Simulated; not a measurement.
# N4Be4Ca2, HSE06: a self-consistent calculation at fixed positions

Program: an electronic-structure code (development build), plane waves with its own PAW datasets. The cell is strained, with displaced atoms. It was generated, and needn't be a real material. It carries a charge of +1 e.

## Input

Lengths are in Å, energies in eV and positions fractional. Keys for the starting density, mixing and convergence are left out.

```yaml
crystal:
  lattice:
    - [-2.703774, 2.815131, 3.442246]
    - [2.794835, -2.781653, 3.488796]
    - [2.784541, 2.86242, -3.415183]
  atoms:
    - { symbol: "N", position: [0.33423, 0.821163, 0.167453] }
    - { symbol: "N", position: [0.823259, 0.649023, 0.491386] }
    - { symbol: "N", position: [0.666025, 0.172186, 0.825209] }
    - { symbol: "N", position: [0.173443, 0.320874, 0.497846] }
    - { symbol: Be, position: [0.887332, 0.387331, 0.268922] }
    - { symbol: Be, position: [0.372029, 0.114761, 0.486363] }
    - { symbol: Be, position: [0.114824, 0.620897, 0.748906] }
    - { symbol: Be, position: [0.616518, 0.890402, 0.506571] }
    - { symbol: Ca, position: [0.258254, 0.24952, 0.013145] }
    - { symbol: Ca, position: [0.736851, 0.739333, 0.985019] }
kpoints:
  mp_grid: { grid: [2, 2, 3], shift: [0, 0, 0] }
magnetization:
  spin_polarized: false
scf:
  occupations: { method: gaussian, width: 0.0881 }
hamiltonian:
  pseudopotentials: { kind: paw }
  xc: hse06
total_charge: 1
basis:
  ecutwfc: 420
```

## Result

The hybrid ran on the mesh above. Its free energy and density were then corrected to a 4×4×5 mesh, by adding the change that a PBE run showed between the two meshes.

- Free energy: -5558.7224 eV per cell, -555.8722 eV per atom (its zero depends on the PAW datasets)
- Valence electrons: 47
- k-points at the start of the run: 8
- Spin: not polarised

Electrons near each atom are the smooth valence density's integral over a sphere (radii in Å: N 1.02, Be 1.31, Ca 1.40). The spheres may overlap, only waves up to 11 Å⁻¹ are summed, and the values aren't ionic charges.

| Atom | Electrons |
|---|---|
| N 1 | 5.02 |
| N 2 | 5.00 |
| N 3 | 4.97 |
| N 4 | 4.98 |
| Be 5 | 3.67 |
| Be 6 | 4.02 |
| Be 7 | 3.50 |
| Be 8 | 3.87 |
| Ca 9 | 8.40 |
| Ca 10 | 8.40 |

Long-wave Fourier components of the smooth valence density, as the integral over the cell of the density times exp(-iG·r), in electrons:

| h k l | d, Å | Re | Im |
|---|---|---|---|
| 1 0 0 | 4.410 | -1.37 | -0.04 |
| 0 1 0 | 4.401 | -0.95 | -0.35 |
| 0 1 -1 | 4.371 | 0.12 | 0.41 |
| 1 0 -1 | 4.290 | 0.89 | -0.06 |
| 0 0 1 | 4.036 | 7.34 | -0.16 |
| 1 -1 0 | 3.922 | 7.68 | -0.52 |
| 1 1 -1 | 3.465 | 6.29 | 0.01 |
| 1 -1 1 | 2.838 | 4.27 | 0.07 |
| 1 -1 -1 | 2.788 | 3.95 | 0.32 |
| 1 1 0 | 2.662 | -13.8 | -1.13 |
| 0 2 -1 | 2.612 | -13.9 | -0.26 |
| 1 1 -2 | 2.596 | -14.2 | -0.64 |
| 2 0 -1 | 2.581 | -13.2 | -0.19 |
| 1 0 1 | 2.416 | -8.84 | -0.26 |

This state isn't known to be the ground state.
